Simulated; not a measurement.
# RuAlF5, PBE +U with spin-orbit coupling: a self-consistent calculation at fixed positions

Program: an electronic-structure code (development build), plane waves with its own PAW datasets. The cell is a known structure type with other elements put in, at an estimated volume. It was generated, and needn't be a real material.

## Input

Lengths are in Å, energies in eV and positions fractional. Keys for the starting density, mixing and convergence are left out.

```yaml
crystal:
  lattice:
    - [0.0, 0.0, 3.462223]
    - [3.551149, -2.991701, 1.731112]
    - [3.551149, 2.991701, -1.731112]
  atoms:
    - { symbol: Ru, position: [0.0, 0.0, 0.0], spin: 2, spin_axis: [0.7166, 0.6037, -0.34933] }
    - { symbol: Al, position: [0.0, 0.5, 0.5] }
    - { symbol: F, position: [0.0, 0.74, 0.74] }
    - { symbol: F, position: [0.0, 0.26, 0.26] }
    - { symbol: F, position: [0.5, 0.5, 0.5] }
    - { symbol: F, position: [0.71, 0.79, 0.21] }
    - { symbol: F, position: [0.29, 0.21, 0.79] }
kpoints:
  mp_grid: { grid: [6, 4, 4], shift: [0.0, 0.5, 0.5] }
magnetization:
  noncollinear: true
  spin_orbit: true
scf:
  occupations: { method: gaussian, width: 0.2679 }
hamiltonian:
  pseudopotentials: { kind: paw_fr }
  xc: pbe
  hubbard:
    projectors: all-electron-ortho-atomic
    sites: [{ species: Ru, l: d, u_eff: 0.64 }]
basis:
  ecutwfc: 420
```

## Result

- Free energy: -10460.2823 eV per cell, -1494.3260 eV per atom (its zero depends on the PAW datasets)
- Energy extrapolated to zero smearing: -10460.2812 eV per cell
- Valence electrons: 54
- k-points at the start of the run: 48
- Spin: spinor wavefunctions
- Total spin moment of the cell: about (0.4, 0.0, 0.0) μB

Electrons near each atom are the smooth valence density's integral over a sphere (radii in Å: Ru 1.40, Al 1.40, F 0.96). The spheres may overlap, only waves up to 11 Å⁻¹ are summed, and the values aren't ionic charges. The spin moments are the program's own, under a smooth weight round each atom that overlaps its neighbours', so an atom can show some of a neighbour's spin and they needn't add up to the total.

| Atom | Electrons | Spin moment (x, y, z), μB |
|---|---|---|
| Ru 1 | 15.63 | 0.31, 0.00, 0.00 |
| Al 2 | 6.34 | 0.01, 0.00, 0.00 |
| F 3 | 6.91 | 0.04, 0.00, 0.00 |
| F 4 | 6.91 | 0.04, 0.00, 0.00 |
| F 5 | 6.89 | 0.00, 0.00, 0.00 |
| F 6 | 6.82 | 0.04, 0.00, 0.00 |
| F 7 | 6.82 | 0.04, 0.00, 0.00 |

Eigenvalues of the Hubbard occupation matrices (spin and orbital together):

- Ru 1 4d: 0.15 0.16 0.24 0.24 0.98 0.98 0.99 0.99 0.99 0.99

Long-wave Fourier components of the smooth valence density, as its integral over the cell times exp(-iG·r), in electrons:

| h k l | d, Å | Re | Im |
|---|---|---|---|
| 0 0 1 | 4.576 | 7.24 | 0.00 |
| 0 1 0 | 4.576 | 7.24 | 0.00 |
| 0 1 1 | 3.551 | 17.6 | 0.00 |
| 1 0 -1 | 3.112 | 3.28 | 0.00 |
| 1 1 0 | 3.112 | 3.28 | 0.00 |
| 1 1 -1 | 2.997 | 12.9 | 0.00 |
| 1 0 0 | 2.997 | 12.9 | 0.00 |
| 0 1 -1 | 2.992 | 16.8 | 0.00 |
| 1 0 -2 | 2.290 | -8.59 | 0.00 |
| 1 2 0 | 2.290 | -8.59 | 0.00 |
| 1 1 1 | 2.290 | -8.59 | 0.00 |
| 1 -1 -1 | 2.290 | -8.59 | 0.00 |
| 0 0 2 | 2.288 | -5.24 | 0.00 |
| 0 2 0 | 2.288 | -5.24 | 0.00 |

This state isn't known to be the ground state.
